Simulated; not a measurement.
# La2Fe2O5, a composed functional +U: a self-consistent calculation at fixed positions

Program: an electronic-structure code (development build), plane waves with its own PAW datasets. The cell is a crystal's, with a point defect. It was generated, and needn't be a real material.

## Input

Lengths are in Å, energies in eV and positions fractional. Keys for the starting density, mixing and convergence are left out.

```yaml
crystal:
  lattice:
    - [2.819347, 1.672178, 4.649734]
    - [-2.840934, 1.668581, 4.664336]
    - [-0.013908, -3.369563, 4.667297]
  atoms:
    - { symbol: La, position: [0.271409, 0.22617, 0.282074] }
    - { symbol: La, position: [0.811974, 0.723593, 0.716885] }
    - { symbol: Fe, position: [0.952588, 0.019977, 0.998822] }
    - { symbol: Fe, position: [0.475326, 0.480142, 0.497822] }
    - { symbol: O, position: [0.784515, 0.323947, 0.12141] }
    - { symbol: O, position: [0.208415, 0.7268, 0.319038] }
    - { symbol: O, position: [0.688451, 0.853124, 0.194296] }
    - { symbol: O, position: [0.264135, 0.677911, 0.80217] }
    - { symbol: O, position: [0.794548, 0.251777, 0.68776] }
kpoints:
  mp_grid: { grid: [4, 4, 4], shift: [0.0, 0.0, 0.0] }
magnetization:
  spin_polarized: false
scf:
  occupations: { method: gaussian, width: 0.0834 }
  lower_state_search: "off"
hamiltonian:
  pseudopotentials: { kind: paw }
  xc: { exchange: { rpw86: 0.78, b88: 0.22 }, correlation: pbe }
  hubbard:
    projectors: all-electron-ortho-atomic
    sites: [{ species: Fe, l: d, u_eff: 6.91 }]
basis:
  ecutwfc: 420
```

## Result

- Free energy: -24461.1114 eV per cell, -2717.9013 eV per atom (its zero depends on the PAW datasets)
- Energy extrapolated to zero smearing: -24461.1114 eV per cell
- Valence electrons: 84
- k-points at the start of the run: 36
- Spin: not polarised

Electrons near each atom are the smooth valence density's integral over a sphere (radii in Å: La 1.40, Fe 1.40, O 0.95). The spheres may overlap, only waves up to 11 Å⁻¹ are summed, and the values aren't ionic charges.

| Atom | Electrons |
|---|---|
| La 1 | 8.16 |
| La 2 | 8.20 |
| Fe 3 | 16.51 |
| Fe 4 | 15.79 |
| O 5 | 5.70 |
| O 6 | 5.73 |
| O 7 | 5.73 |
| O 8 | 5.58 |
| O 9 | 5.65 |

Eigenvalues of the Hubbard occupation matrices (for one spin):

- Fe 3 3d: 0.15 0.18 0.96 0.98 0.99
- Fe 4 3d: 0.07 0.20 0.97 0.98 0.99

Long-wave Fourier components of the smooth valence density, as its integral over the cell times exp(-iG·r), in electrons:

| h k l | d, Å | Re | Im |
|---|---|---|---|
| 0 0 1 | 4.747 | 0.43 | -3.82 |
| 1 1 1 | 4.660 | 0.87 | 4.03 |
| 0 1 0 | 4.655 | -2.56 | 1.09 |
| 1 0 0 | 4.647 | 2.88 | 6.47 |
| 1 1 0 | 4.080 | 27.4 | 7.60 |
| 0 1 1 | 4.046 | 18.9 | -5.16 |
| 1 0 1 | 4.026 | 16.2 | 13.8 |
| 1 0 -1 | 2.891 | 24.4 | 5.55 |
| 0 1 -1 | 2.888 | 23.8 | 2.88 |
| 1 1 2 | 2.878 | 17.9 | 4.18 |
| 1 2 1 | 2.855 | 25.5 | 8.24 |
| 2 1 1 | 2.844 | 22.7 | 4.30 |
| 1 -1 0 | 2.830 | 13.2 | 7.60 |
| 1 1 -1 | 2.478 | 0.65 | -7.69 |

This state isn't known to be the ground state.
